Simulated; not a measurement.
# Cu2TmGe2, r2SCAN: a self-consistent calculation at fixed positions

Program: an electronic-structure code (development build), plane waves with its own PAW datasets. The cell is strained, with displaced atoms. It was generated, and needn't be a real material.

## Input

Lengths are in Å, energies in eV and positions fractional. Keys for the starting density, mixing and convergence are left out.

```yaml
crystal:
  lattice:
    - [-0.042642, 3.989869, -0.037966]
    - [4.072193, -0.042642, 0.006065]
    - [2.006929, 2.022734, -5.107325]
  atoms:
    - { symbol: Cu, position: [0.399964, 0.389965, 0.247631] }
    - { symbol: Cu, position: [0.612254, 0.612206, 0.779771] }
    - { symbol: Tm, position: [0.009224, 0.011336, 0.00982] }
    - { symbol: Ge, position: [0.761334, 0.286373, 0.48981] }
    - { symbol: Ge, position: [0.227653, 0.738414, 0.505367] }
kpoints:
  mp_grid: { grid: [5, 5, 4], shift: [0.0, 0.5, 0.5] }
magnetization:
  spin_polarized: false
scf:
  occupations: { method: gaussian, width: 0.0853 }
  lower_state_search: standard
hamiltonian:
  pseudopotentials: { kind: paw }
  xc: r2scan
basis:
  ecutwfc: 500
```

## Result

- Free energy: -34791.4285 eV per cell, -6958.2857 eV per atom (its zero depends on the PAW datasets)
- Energy extrapolated to zero smearing: -34791.3957 eV per cell
- Valence electrons: 89
- k-points at the start of the run: 50
- Spin: not polarised

Electrons near each atom are the smooth valence density's integral over a sphere (radii in Å: Cu 1.40, Tm 1.40, Ge 1.40). The spheres may overlap, only waves up to 11 Å⁻¹ are summed, and the values aren't ionic charges.

| Atom | Electrons |
|---|---|
| Cu 1 | 18.99 |
| Cu 2 | 18.84 |
| Tm 3 | 20.87 |
| Ge 4 | 13.21 |
| Ge 5 | 13.20 |

Long-wave Fourier components of the smooth valence density, as the integral over the cell of the density times exp(-iG·r), in electrons:

| h k l | d, Å | Re | Im |
|---|---|---|---|
| 0 0 1 | 5.091 | -0.94 | -1.88 |
| 0 1 0 | 3.784 | -10.1 | -0.84 |
| 0 1 1 | 3.777 | -3.08 | -0.37 |
| 1 0 1 | 3.738 | -5.69 | 0.57 |
| 1 0 0 | 3.690 | -5.14 | 0.03 |
| 1 -1 0 | 2.880 | 25.1 | -2.84 |
| 1 1 1 | 2.820 | 24.5 | -6.06 |
| 0 1 -1 | 2.610 | 33.2 | 0.76 |
| 1 0 2 | 2.610 | 31.5 | -6.29 |
| 0 1 2 | 2.603 | 29.9 | -5.77 |
| 1 0 -1 | 2.561 | 26.0 | 0.69 |
| 0 0 2 | 2.545 | 5.55 | 3.27 |
| 1 -1 1 | 2.524 | 33.1 | 1.30 |
| 1 -1 -1 | 2.490 | 34.5 | 2.92 |

This state isn't known to be the ground state. Spin polarisation was switched off, and a magnetic state may lie much lower.
